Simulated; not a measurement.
# P9K3, r2SCAN: a self-consistent calculation at fixed positions

Program: an electronic-structure code (development build), plane waves with its own PAW datasets. The cell is a known structure type with other elements put in, then strained and with its atoms displaced. It was generated, and needn't be a real material.

## Input

Lengths are in Å, energies in eV and positions fractional. Keys for the starting density, mixing and convergence are left out.

```yaml
crystal:
  lattice:
    - [-0.01283, 6.241662, -0.037547]
    - [6.244993, -0.01283, 0.066418]
    - [3.037799, 3.15867, -7.219551]
  atoms:
    - { symbol: P, position: [0.388904, 0.69479, 0.211391] }
    - { symbol: P, position: [0.309234, 0.645793, 0.773085] }
    - { symbol: P, position: [0.380887, 0.089299, 0.22644] }
    - { symbol: P, position: [0.90226, 0.607684, 0.786413] }
    - { symbol: P, position: [0.203538, 0.398743, 0.583756] }
    - { symbol: P, position: [0.558225, 0.776762, 0.451631] }
    - { symbol: P, position: [0.195583, 0.004316, 0.571547] }
    - { symbol: P, position: [0.985837, 0.76481, 0.454435] }
    - { symbol: K, position: [0.894701, 0.391795, 0.252627] }
    - { symbol: K, position: [0.635244, 0.132706, 0.744894] }
    - { symbol: K, position: [0.992932, 0.005073, 0.003148] }
    - { symbol: P, position: [0.477773, 0.481895, 0.992639] }
kpoints:
  mp_grid: { grid: [3, 3, 3], shift: [0.5, 0.5, 0.5] }
magnetization:
  spin_polarized: false
scf:
  occupations: { method: fermi_dirac, width: 0.1174 }
  lower_state_search: "off"
hamiltonian:
  pseudopotentials: { kind: paw }
  xc: r2scan
basis:
  ecutwfc: 500
```

## Result

- Free energy: -11455.8604 eV per cell, -954.6550 eV per atom (its zero depends on the PAW datasets)
- Energy extrapolated to zero smearing: -11455.7096 eV per cell
- Valence electrons: 72
- k-points at the start of the run: 14
- Spin: not polarised

Electrons near each atom are the smooth valence density's integral over a sphere (radii in Å: P 1.39, K 1.40). The spheres may overlap, only waves up to 11 Å⁻¹ are summed, and the values aren't ionic charges.

| Atom | Electrons |
|---|---|
| P 1 | 4.22 |
| P 2 | 4.44 |
| P 3 | 4.31 |
| P 4 | 4.35 |
| P 5 | 4.21 |
| P 6 | 4.26 |
| P 7 | 4.35 |
| P 8 | 4.25 |
| K 9 | 7.82 |
| K 10 | 7.83 |
| K 11 | 7.83 |
| P 12 | 4.41 |

Long-wave Fourier components of the smooth valence density, as its integral over the cell times exp(-iG·r), in electrons:

| h k l | d, Å | Re | Im |
|---|---|---|---|
| 0 0 1 | 7.232 | -0.59 | 1.55 |
| 0 1 0 | 5.778 | 1.15 | 1.32 |
| 1 0 1 | 5.756 | -0.02 | 0.67 |
| 1 0 0 | 5.706 | 3.06 | -2.01 |
| 0 1 1 | 5.688 | 1.36 | -0.83 |
| 1 -1 0 | 4.423 | -4.34 | 0.45 |
| 1 1 1 | 4.406 | -3.21 | 3.30 |
| 0 1 -1 | 3.856 | 1.15 | -6.19 |
| 1 0 2 | 3.838 | 0.40 | -5.04 |
| 1 -1 1 | 3.814 | 5.51 | 0.64 |
| 1 0 -1 | 3.793 | 1.97 | 5.36 |
| 0 1 2 | 3.777 | 2.15 | 4.55 |
| 1 1 0 | 3.773 | 4.66 | -0.64 |
| 1 1 2 | 3.752 | 6.56 | 0.60 |

This state isn't known to be the ground state.
